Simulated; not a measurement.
# SeO2Gd2, a composed functional: a self-consistent calculation at fixed positions

Program: an electronic-structure code (development build), plane waves with its own PAW datasets. The cell is strained, with displaced atoms. It was generated, and needn't be a real material.

## Input

Lengths are in Å, energies in eV and positions fractional. Keys for the starting density, mixing and convergence are left out.

```yaml
crystal:
  lattice:
    - [3.87084, -3.8e-05, 0.005313]
    - [-1.935453, 3.356127, -0.005324]
    - [0.009403, -0.005451, 6.850947]
  atoms:
    - { symbol: Se, position: [0.045453, 0.048745, 0.002867], spin: 0.0 }
    - { symbol: O, position: [0.330256, 0.658297, 0.616044], spin: 0.0 }
    - { symbol: O, position: [0.65747, 0.340417, 0.383716], spin: 0.0 }
    - { symbol: Gd, position: [0.341123, 0.66108, 0.281016], spin: 7.0 }
    - { symbol: Gd, position: [0.679887, 0.345666, 0.707861], spin: 7.0 }
kpoints:
  mp_grid: { grid: [3, 3, 2], shift: [0, 0, 0] }
magnetization:
  spin_polarized: true
scf:
  occupations: { method: methfessel_paxton, width: 0.0112 }
  lower_state_search: full
hamiltonian:
  pseudopotentials: { kind: paw }
  xc: { preset: r2scan0, exx: 0.136 }
basis:
  ecutwfc: 500
```

## Result

The hybrid ran on the mesh above. Its free energy and density were then corrected to a 5×5×3 mesh, by adding the change that an r2SCAN run showed between the two meshes.

- Free energy: -25316.0914 eV per cell, -5063.2183 eV per atom (its zero depends on the PAW datasets)
- Valence electrons: 64
- k-points at the start of the run: 10
- Spin: collinear
- Total spin moment of the cell: about 0.0 μB

Electrons near each atom are the smooth valence density's integral over a sphere (radii in Å: Se 1.40, O 0.95, Gd 1.40). The spheres may overlap, only waves up to 11 Å⁻¹ are summed, and the values aren't ionic charges. The spin moments are the program's own, from other spheres that don't overlap.

| Atom | Electrons | Spin moment, μB |
|---|---|---|
| Se 1 | 15.30 | 0.00 |
| O 2 | 5.77 | -0.02 |
| O 3 | 5.77 | 0.02 |
| Gd 4 | 15.73 | -6.87 |
| Gd 5 | 15.75 | 6.86 |

Long-wave Fourier components of the smooth valence density, as its integral over the cell times exp(-iG·r), in electrons:

| h k l | d, Å | Re | Im |
|---|---|---|---|
| 0 0 1 | 6.851 | -0.93 | -0.53 |
| 0 0 2 | 3.425 | -7.58 | -1.88 |
| 0 1 0 | 3.356 | -6.63 | -3.32 |
| 1 -1 0 | 3.353 | -3.20 | 0.56 |
| 1 0 0 | 3.353 | -4.86 | -2.81 |
| 0 1 -1 | 3.016 | 5.13 | -2.30 |
| 1 -1 1 | 3.016 | 28.8 | -0.26 |
| 1 0 1 | 3.014 | 3.92 | -2.48 |
| 0 1 1 | 3.012 | 28.6 | -3.26 |
| 1 0 -1 | 3.010 | 28.9 | -4.99 |
| 1 -1 -1 | 3.008 | 3.89 | 1.99 |
| 1 -1 2 | 2.400 | 16.1 | 0.10 |
| 0 1 -2 | 2.399 | 16.4 | -3.80 |
| 1 0 2 | 2.398 | 15.5 | -3.16 |

This state isn't known to be the ground state.
